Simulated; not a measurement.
# Rh3SmB2, a composed functional: a self-consistent calculation at fixed positions

Program: an electronic-structure code (development build), plane waves with its own PAW datasets. The cell is a known structure type with other elements put in, then strained and with its atoms displaced. It was generated, and needn't be a real material.

## Input

Lengths are in Å, energies in eV and positions fractional. Keys for the starting density, mixing and convergence are left out.

```yaml
crystal:
  lattice:
    - [5.368274, -0.020624, 0.232901]
    - [-2.701998, 4.597105, -0.169479]
    - [0.136504, -0.035888, 3.097276]
  atoms:
    - { symbol: Rh, position: [0.508206, 0.997873, 0.514417] }
    - { symbol: Rh, position: [0.518718, 0.519964, 0.499804] }
    - { symbol: Rh, position: [0.962981, 0.48106, 0.526621] }
    - { symbol: Sm, position: [0.99581, 0.986346, 0.986558] }
    - { symbol: B, position: [0.345804, 0.652504, 0.995302] }
    - { symbol: B, position: [0.618475, 0.298637, 0.018424] }
kpoints:
  mp_grid: { grid: [4, 4, 6], shift: [0.5, 0.0, 0.5] }
magnetization:
  spin_polarized: false
scf:
  occupations: { method: fermi_dirac }
  lower_state_search: "off"
hamiltonian:
  pseudopotentials: { kind: paw }
  xc:
    exchange: { pbe: { weight: 1.0, kappa: 0.808, mu: 0.1857 } }
    correlation: pbe
basis:
  ecutwfc: 420
```

## Result

- Free energy: -27648.1206 eV per cell, -4608.0201 eV per atom (its zero depends on the PAW datasets)
- Energy extrapolated to zero smearing: -27647.7366 eV per cell
- Valence electrons: 73
- k-points at the start of the run: 48
- Spin: not polarised

Electrons near each atom are the smooth valence density's integral over a sphere (radii in Å: Rh 1.40, Sm 1.40, B 1.15). The spheres may overlap, only waves up to 11 Å⁻¹ are summed, and the values aren't ionic charges.

| Atom | Electrons |
|---|---|
| Rh 1 | 16.87 |
| Rh 2 | 16.93 |
| Rh 3 | 16.66 |
| Sm 4 | 13.89 |
| B 5 | 3.05 |
| B 6 | 3.26 |

Long-wave Fourier components of the smooth valence density, as its integral over the cell times exp(-iG·r), in electrons:

| h k l | d, Å | Re | Im |
|---|---|---|---|
| 1 -1 0 | 4.636 | -3.44 | -1.21 |
| 1 0 0 | 4.611 | -4.91 | 5.54 |
| 0 1 0 | 4.586 | -3.58 | 1.00 |
| 0 0 1 | 3.088 | -20.9 | 3.46 |
| 1 -1 1 | 2.680 | 16.2 | -1.85 |
| 2 -1 0 | 2.676 | 0.53 | -3.45 |
| 1 -2 0 | 2.662 | 0.04 | -2.14 |
| 1 1 0 | 2.648 | 0.17 | -3.79 |
| 1 0 1 | 2.645 | 15.6 | -2.32 |
| 0 1 -1 | 2.589 | 15.5 | 0.33 |
| 0 1 1 | 2.535 | 15.1 | 0.23 |
| 1 0 -1 | 2.493 | 15.2 | -4.80 |
| 1 -1 -1 | 2.473 | 14.8 | 1.63 |
| 2 -2 0 | 2.318 | 29.4 | 0.34 |

This state isn't known to be the ground state.
